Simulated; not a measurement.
# SnCl, PBE: a self-consistent calculation at fixed positions

Program: an electronic-structure code (development build), plane waves with its own PAW datasets. The cell is a known structure type with other elements put in, then strained and with its atoms displaced. It was generated, and needn't be a real material.

## Input

Lengths are in Å, energies in eV and positions fractional. Keys for the starting density, mixing and convergence are left out.

```yaml
crystal:
  lattice:
    - [-0.198457, 2.898899, 2.866387]
    - [2.784254, -0.105735, 2.773665]
    - [2.788977, 2.810901, -0.110458]
  atoms:
    - { symbol: Sn, position: [0.940284, 0.1352, 0.028049] }
    - { symbol: Cl, position: [0.437699, 0.599257, 0.52137] }
kpoints:
  mp_grid: { grid: [5, 5, 5], shift: [0.0, 0.5, 0.5] }
magnetization:
  spin_polarized: false
scf:
  occupations: { method: fermi_dirac, width: 0.0265 }
  lower_state_search: "off"
hamiltonian:
  pseudopotentials: { kind: paw }
  xc: pbe
basis:
  ecutwfc: 420
```

## Result

- Free energy: -7103.7729 eV per cell, -3551.8864 eV per atom (its zero depends on the PAW datasets)
- Energy extrapolated to zero smearing: -7103.7711 eV per cell
- Valence electrons: 21
- k-points at the start of the run: 63
- Spin: not polarised

Electrons near each atom are the smooth valence density's integral over a sphere (radii in Å: Sn 1.40, Cl 1.28). The spheres may overlap, only waves up to 11 Å⁻¹ are summed, and the values aren't ionic charges.

| Atom | Electrons |
|---|---|
| Sn 1 | 12.07 |
| Cl 2 | 6.22 |

Long-wave Fourier components of the smooth valence density, as its integral over the cell times exp(-iG·r), in electrons:

| h k l | d, Å | Re | Im |
|---|---|---|---|
| 1 0 0 | 3.481 | 4.65 | 1.76 |
| 0 0 1 | 3.344 | 4.75 | -1.01 |
| 0 1 0 | 3.334 | 2.60 | -4.29 |
| 1 1 1 | 3.176 | 3.24 | -3.77 |
| 1 0 1 | 2.903 | 10.9 | 2.41 |
| 0 1 1 | 2.876 | 6.44 | -8.91 |
| 1 1 0 | 2.870 | 10.1 | -4.30 |
| 1 -1 0 | 2.115 | 2.81 | 6.74 |
| 1 0 -1 | 2.107 | 6.24 | 3.79 |
| 0 1 -1 | 2.051 | 5.58 | -4.09 |
| 2 1 1 | 2.031 | 6.62 | -1.41 |
| 1 1 2 | 1.978 | 4.66 | -4.42 |
| 1 2 1 | 1.963 | 1.08 | -6.16 |
| 1 -1 -1 | 1.803 | 0.41 | 3.63 |

This state isn't known to be the ground state.
